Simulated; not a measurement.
# Ti2O4, r2SCAN +U with spin-orbit coupling: a self-consistent calculation at fixed positions

Program: an electronic-structure code (development build), plane waves with its own PAW datasets. The cell matches entry 7206075 of the Crystallography Open Database, at 1.029 times its volume per atom.

## Input

Lengths are in Å, energies in eV and positions fractional. Keys for the starting density, mixing and convergence are left out.

```yaml
crystal:
  lattice:
    - [0.0, 3.821424, 0.0]
    - [3.821424, 0.0, 0.0]
    - [1.910712, 1.910712, -4.805604]
  atoms:
    - { symbol: Ti, position: [0.0, 0.0, 0.0], spin: 1, spin_axis: [0.34657, 0.34657, -0.87165] }
    - { symbol: Ti, position: [0.75, 0.25, 0.5], spin: 1, spin_axis: [0.34657, 0.34657, -0.87165] }
    - { symbol: O, position: [0.21017, 0.21017, 0.57966] }
    - { symbol: O, position: [0.96017, 0.46017, 0.07966] }
    - { symbol: O, position: [0.53983, 0.03983, 0.92034] }
    - { symbol: O, position: [0.78983, 0.78983, 0.42034] }
kpoints:
  mp_grid: { grid: [5, 5, 4], shift: [0.0, 0.0, 0.5] }
magnetization:
  noncollinear: true
  spin_orbit: true
scf:
  occupations: { method: methfessel_paxton, width: 0.0704 }
hamiltonian:
  pseudopotentials: { kind: paw_fr }
  xc: r2scan
  hubbard:
    projectors: all-electron-ortho-atomic
    sites: [{ species: Ti, l: d, u_eff: 2.01 }]
basis:
  ecutwfc: 500
```

## Result

- Free energy: -7287.6280 eV per cell, -1214.6047 eV per atom (its zero depends on the PAW datasets)
- Energy extrapolated to zero smearing: -7287.6280 eV per cell
- Valence electrons: 48
- k-points at the start of the run: 30
- Spin: spinor wavefunctions, with every site's spin moment under 0.01 μB

Electrons near each atom are the smooth valence density's integral over a sphere (radii in Å: Ti 1.40, O 0.95). The spheres may overlap, only waves up to 11 Å⁻¹ are summed, and the values aren't ionic charges.

| Atom | Electrons |
|---|---|
| Ti 1 | 11.72 |
| Ti 2 | 11.72 |
| O 3 | 5.79 |
| O 4 | 5.79 |
| O 5 | 5.79 |
| O 6 | 5.79 |

Eigenvalues of the Hubbard occupation matrices (spin and orbital together):

- Ti 1 3d: 0.15 0.15 0.15 0.15 0.17 0.17 0.29 0.29 0.29 0.29
- Ti 2 3d: 0.15 0.15 0.15 0.15 0.17 0.17 0.29 0.29 0.29 0.29

Long-wave Fourier components of the smooth valence density, as its integral over the cell times exp(-iG·r), in electrons:

| h k l | d, Å | Re | Im |
|---|---|---|---|
| 0 1 0 | 3.551 | 10.3 | -10.3 |
| 0 1 1 | 3.551 | 10.3 | 10.3 |
| 1 0 0 | 3.551 | 10.3 | 10.3 |
| 1 0 1 | 3.551 | 10.3 | -10.3 |
| 0 1 2 | 2.455 | 0.61 | -0.61 |
| 0 1 -1 | 2.455 | 0.61 | 0.61 |
| 1 0 2 | 2.455 | 0.61 | 0.61 |
| 1 0 -1 | 2.455 | 0.61 | -0.61 |
| 0 0 2 | 2.403 | 19.9 | 0.00 |
| 1 1 0 | 2.355 | -1.58 | 0.00 |
| 1 1 2 | 2.355 | -1.58 | 0.00 |
| 1 -1 1 | 2.355 | -1.58 | 0.00 |
| 1 -1 -1 | 2.355 | -1.58 | 0.00 |
| 0 2 1 | 1.911 | 20.5 | 0.00 |

This state isn't known to be the ground state.
